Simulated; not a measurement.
# Ni5Au, PBEsol: a self-consistent calculation at fixed positions

Program: an electronic-structure code (development build), plane waves with its own PAW datasets. The cell is a known structure type with other elements put in, at an estimated volume. It was generated, and needn't be a real material.

## Input

Lengths are in Å, energies in eV and positions fractional. Keys for the starting density, mixing and convergence are left out.

```yaml
crystal:
  lattice:
    - [2.352728, 4.075041, 0.0]
    - [-2.352728, 4.075041, 0.0]
    - [0.0, 0.0, 3.739198]
  atoms:
    - { symbol: Ni, position: [0.3333, 0.3334, 0.0] }
    - { symbol: Ni, position: [0.6666, 0.6667, 0.0] }
    - { symbol: Ni, position: [0.5, 0.5, 0.5] }
    - { symbol: Ni, position: [0.5, 0.0, 0.5] }
    - { symbol: Ni, position: [0.0, 0.5, 0.5] }
    - { symbol: Au, position: [0.0, 0.0, 0.0] }
kpoints:
  mp_grid: { grid: [5, 5, 5], shift: [0.0, 0.0, 0.5] }
magnetization:
  spin_polarized: false
scf:
  occupations: { method: fermi_dirac, width: 0.0187 }
  lower_state_search: "off"
hamiltonian:
  pseudopotentials: { kind: paw }
  xc: pbesol
basis:
  ecutwfc: 420
```

## Result

- Free energy: -42030.0935 eV per cell, -7005.0156 eV per atom (its zero depends on the PAW datasets)
- Energy extrapolated to zero smearing: -42030.0870 eV per cell
- Valence electrons: 109
- k-points at the start of the run: 27
- Spin: not polarised

Electrons near each atom are the smooth valence density's integral over a sphere (radii in Å: Ni 1.38, Au 1.40). The spheres may overlap, only waves up to 11 Å⁻¹ are summed, and the values aren't ionic charges.

| Atom | Electrons |
|---|---|
| Ni 1 | 18.12 |
| Ni 2 | 18.12 |
| Ni 3 | 18.07 |
| Ni 4 | 18.07 |
| Ni 5 | 18.07 |
| Au 6 | 17.80 |

Long-wave Fourier components of the smooth valence density, as its integral over the cell times exp(-iG·r), in electrons:

| h k l | d, Å | Re | Im |
|---|---|---|---|
| 0 1 0 | 4.075 | -16.1 | 0.00 |
| 1 0 0 | 4.075 | -16.1 | 0.00 |
| 1 1 0 | 4.075 | -16.1 | 0.00 |
| 0 0 1 | 3.739 | -1.15 | 0.00 |
| 0 1 1 | 2.755 | 10.7 | 0.00 |
| 0 1 -1 | 2.755 | 10.7 | 0.00 |
| 1 0 1 | 2.755 | 10.7 | 0.00 |
| 1 0 -1 | 2.755 | 10.7 | 0.00 |
| 1 1 1 | 2.755 | 10.8 | 0.00 |
| 1 1 -1 | 2.755 | 10.8 | 0.00 |
| 1 -1 0 | 2.353 | 20.8 | 0.01 |
| 1 2 0 | 2.353 | 20.8 | -0.01 |
| 2 1 0 | 2.353 | 20.8 | 0.01 |
| 0 2 0 | 2.038 | 28.5 | 0.01 |

This state isn't known to be the ground state.
